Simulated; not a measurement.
# LuP, revPBE0: a self-consistent calculation at fixed positions

Program: an electronic-structure code (development build), plane waves with its own PAW datasets. The cell is a known structure type with other elements put in, at an estimated volume, with no exact symmetry. It was generated, and needn't be a real material.

## Input

Lengths are in Å, energies in eV and positions fractional. Keys for the starting density, mixing and convergence are left out.

```yaml
crystal:
  lattice:
    - [-0.00706346, 2.77289742, 2.79497162]
    - [2.7673305, -0.00348487, 2.79139202]
    - [2.7511699, 2.75315823, 0.01267573]
  atoms:
    - { symbol: Lu, position: [0.013497, 0.016823, 0.977944] }
    - { symbol: P, position: [0.494116, 0.505357, 0.501741] }
kpoints:
  mp_grid: { grid: [3, 3, 4], shift: [0, 0, 0] }
magnetization:
  spin_polarized: false
scf:
  occupations: { method: cold, width: 0.0628 }
hamiltonian:
  pseudopotentials: { kind: paw }
  xc: revpbe0
basis:
  ecutwfc: 420
```

## Result

The hybrid ran on the mesh above. Its free energy and density were then corrected to a 6×6×6 mesh, by adding the change that a revPBE run showed between the two meshes.

- Free energy: -15497.9896 eV per cell, -7748.9948 eV per atom (its zero depends on the PAW datasets)
- Valence electrons: 30
- k-points at the start of the run: 19
- Spin: not polarised

Electrons near each atom are the smooth valence density's integral over a sphere (radii in Å: Lu 1.40, P 1.39). The spheres may overlap, only waves up to 11 Å⁻¹ are summed, and the values aren't ionic charges.

| Atom | Electrons |
|---|---|
| Lu 1 | 22.84 |
| P 2 | 4.73 |

Long-wave Fourier components of the smooth valence density, as its integral over the cell times exp(-iG·r), in electrons:

| h k l | d, Å | Re | Im |
|---|---|---|---|
| 1 0 0 | 3.212 | 15.6 | -1.60 |
| 0 1 0 | 3.206 | 15.6 | -1.81 |
| 1 1 1 | 3.201 | 15.6 | -0.91 |
| 0 0 1 | 3.181 | 15.5 | 2.49 |
| 1 1 0 | 2.787 | 17.7 | -3.09 |
| 1 0 1 | 2.765 | 17.8 | 0.92 |
| 0 1 1 | 2.763 | 17.8 | 0.46 |
| 2 1 1 | 1.968 | 12.5 | -1.68 |
| 1 2 1 | 1.965 | 12.4 | -1.95 |
| 1 -1 0 | 1.962 | 12.6 | 0.28 |
| 1 0 -1 | 1.959 | 12.2 | -2.71 |
| 0 1 -1 | 1.957 | 12.1 | -2.97 |
| 1 1 2 | 1.946 | 12.4 | 1.05 |
| 2 2 1 | 1.681 | 10.1 | -2.46 |

This state isn't known to be the ground state.
